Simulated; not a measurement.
# Be2K2F8PbO, r2SCAN: a self-consistent calculation at fixed positions

Program: an electronic-structure code (development build), plane waves with its own PAW datasets. The cell is a crystal's, with a point defect. It was generated, and needn't be a real material.

## Input

Lengths are in Å, energies in eV and positions fractional. Keys for the starting density, mixing and convergence are left out.

```yaml
crystal:
  lattice:
    - [5.505911, 0.010346, -0.0092]
    - [-2.743996, 4.679916, 0.061159]
    - [-2.761494, 1.63833, 6.94706]
  atoms:
    - { symbol: Be, position: [0.405597, 0.581069, 0.240574] }
    - { symbol: Be, position: [0.596735, 0.368684, 0.790382] }
    - { symbol: K, position: [0.18748, 0.79048, 0.613527] }
    - { symbol: K, position: [0.802535, 0.215314, 0.37202] }
    - { symbol: F, position: [0.316548, 0.640176, 0.979032] }
    - { symbol: F, position: [0.617936, 0.294774, 0.018072] }
    - { symbol: Pb, position: [0.991368, 0.004857, 0.008927] }
    - { symbol: F, position: [0.248565, 0.747694, 0.296534] }
    - { symbol: F, position: [0.288068, 0.219995, 0.294955] }
    - { symbol: F, position: [0.723028, 0.675166, 0.303895] }
    - { symbol: F, position: [0.701075, 0.284199, 0.693262] }
    - { symbol: F, position: [0.240053, 0.248907, 0.706832] }
    - { symbol: F, position: [0.740465, 0.727443, 0.709625] }
    - { symbol: O, position: [0.002779, 0.428536, 0.975052] }
kpoints:
  mp_grid: { grid: [4, 4, 3], shift: [0.5, 0.0, 0.5] }
magnetization:
  spin_polarized: false
scf:
  occupations: { method: fermi_dirac }
  lower_state_search: "off"
hamiltonian:
  pseudopotentials: { kind: paw }
  xc: r2scan
basis:
  ecutwfc: 500
```

## Result

- Free energy: -22249.4481 eV per cell, -1589.2463 eV per atom (its zero depends on the PAW datasets)
- Energy extrapolated to zero smearing: -22249.4481 eV per cell
- Valence electrons: 98
- k-points at the start of the run: 24
- Spin: not polarised

Electrons near each atom are the smooth valence density's integral over a sphere (radii in Å: Be 1.31, K 1.40, F 0.96, Pb 1.40, O 0.95). The spheres may overlap, only waves up to 11 Å⁻¹ are summed, and the values aren't ionic charges.

| Atom | Electrons |
|---|---|
| Be 1 | 4.05 |
| Be 2 | 5.80 |
| K 3 | 7.87 |
| K 4 | 7.86 |
| F 5 | 6.74 |
| F 6 | 6.76 |
| Pb 7 | 11.81 |
| F 8 | 6.74 |
| F 9 | 6.77 |
| F 10 | 6.81 |
| F 11 | 6.86 |
| F 12 | 6.75 |
| F 13 | 6.77 |
| O 14 | 5.59 |

Long-wave Fourier components of the smooth valence density, as its integral over the cell times exp(-iG·r), in electrons:

| h k l | d, Å | Re | Im |
|---|---|---|---|
| 0 0 1 | 6.922 | 7.98 | -0.02 |
| 1 0 0 | 4.644 | 6.95 | -0.85 |
| 1 -1 -1 | 4.635 | 0.72 | 4.96 |
| 0 1 0 | 4.546 | -2.75 | -4.69 |
| 0 1 1 | 4.309 | 1.03 | -5.77 |
| 1 0 -1 | 4.308 | 8.84 | -2.18 |
| 1 -1 0 | 4.287 | 2.09 | -5.55 |
| 1 -1 -2 | 3.526 | -3.05 | 9.84 |
| 1 0 1 | 3.523 | 1.68 | 0.12 |
| 0 0 2 | 3.461 | -5.72 | 1.18 |
| 0 1 -1 | 3.437 | -4.50 | -1.90 |
| 0 1 2 | 3.145 | 4.15 | -4.85 |
| 1 0 -2 | 3.114 | 11.6 | -1.07 |
| 1 -1 1 | 3.100 | 4.76 | 5.95 |

This state isn't known to be the ground state.
